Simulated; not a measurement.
# BeNi, LDA: a self-consistent calculation at fixed positions

Program: an electronic-structure code (development build), plane waves with its own PAW datasets. The cell is a known structure type with other elements put in, at an estimated volume. It was generated, and needn't be a real material.

## Input

Lengths are in Å, energies in eV and positions fractional. Keys for the starting density, mixing and convergence are left out.

```yaml
crystal:
  lattice:
    - [2.605577, 0.0, 0.0]
    - [0.0, 2.605577, 0.0]
    - [0.0, 0.0, 2.605577]
  atoms:
    - { symbol: Be, position: [0.0, 0.0, 0.0] }
    - { symbol: Ni, position: [0.5, 0.5, 0.5] }
kpoints:
  mp_grid: { grid: [7, 7, 7], shift: [0.0, 0.0, 0.0] }
magnetization:
  spin_polarized: false
scf:
  occupations: { method: fermi_dirac }
  lower_state_search: "off"
hamiltonian:
  pseudopotentials: { kind: paw }
  xc: lda
basis:
  ecutwfc: 420
```

## Result

- Free energy: -5862.6102 eV per cell, -2931.3051 eV per atom (its zero depends on the PAW datasets)
- Energy extrapolated to zero smearing: -5862.5953 eV per cell
- Valence electrons: 20
- k-points at the start of the run: 20
- Spin: not polarised

Electrons near each atom are the smooth valence density's integral over a sphere (radii in Å: Be 1.31, Ni 1.38). The spheres may overlap, only waves up to 11 Å⁻¹ are summed, and the values aren't ionic charges.

| Atom | Electrons |
|---|---|
| Be 1 | 2.50 |
| Ni 2 | 18.14 |

Long-wave Fourier components of the smooth valence density, as its integral over the cell times exp(-iG·r), in electrons:

| h k l | d, Å | Re | Im |
|---|---|---|---|
| 0 0 1 | 2.606 | -12.2 | 0.00 |
| 0 1 0 | 2.606 | -12.2 | 0.00 |
| 1 0 0 | 2.606 | -12.2 | 0.00 |
| 0 1 1 | 1.842 | 9.69 | 0.00 |
| 0 1 -1 | 1.842 | 9.69 | 0.00 |
| 1 0 1 | 1.842 | 9.69 | 0.00 |
| 1 0 -1 | 1.842 | 9.69 | 0.00 |
| 1 1 0 | 1.842 | 9.69 | 0.00 |
| 1 -1 0 | 1.842 | 9.69 | 0.00 |
| 1 1 1 | 1.504 | -7.88 | 0.00 |
| 1 1 -1 | 1.504 | -7.88 | 0.00 |
| 1 -1 1 | 1.504 | -7.88 | 0.00 |
| 1 -1 -1 | 1.504 | -7.88 | 0.00 |
| 0 0 2 | 1.303 | 6.35 | 0.00 |

This state isn't known to be the ground state.
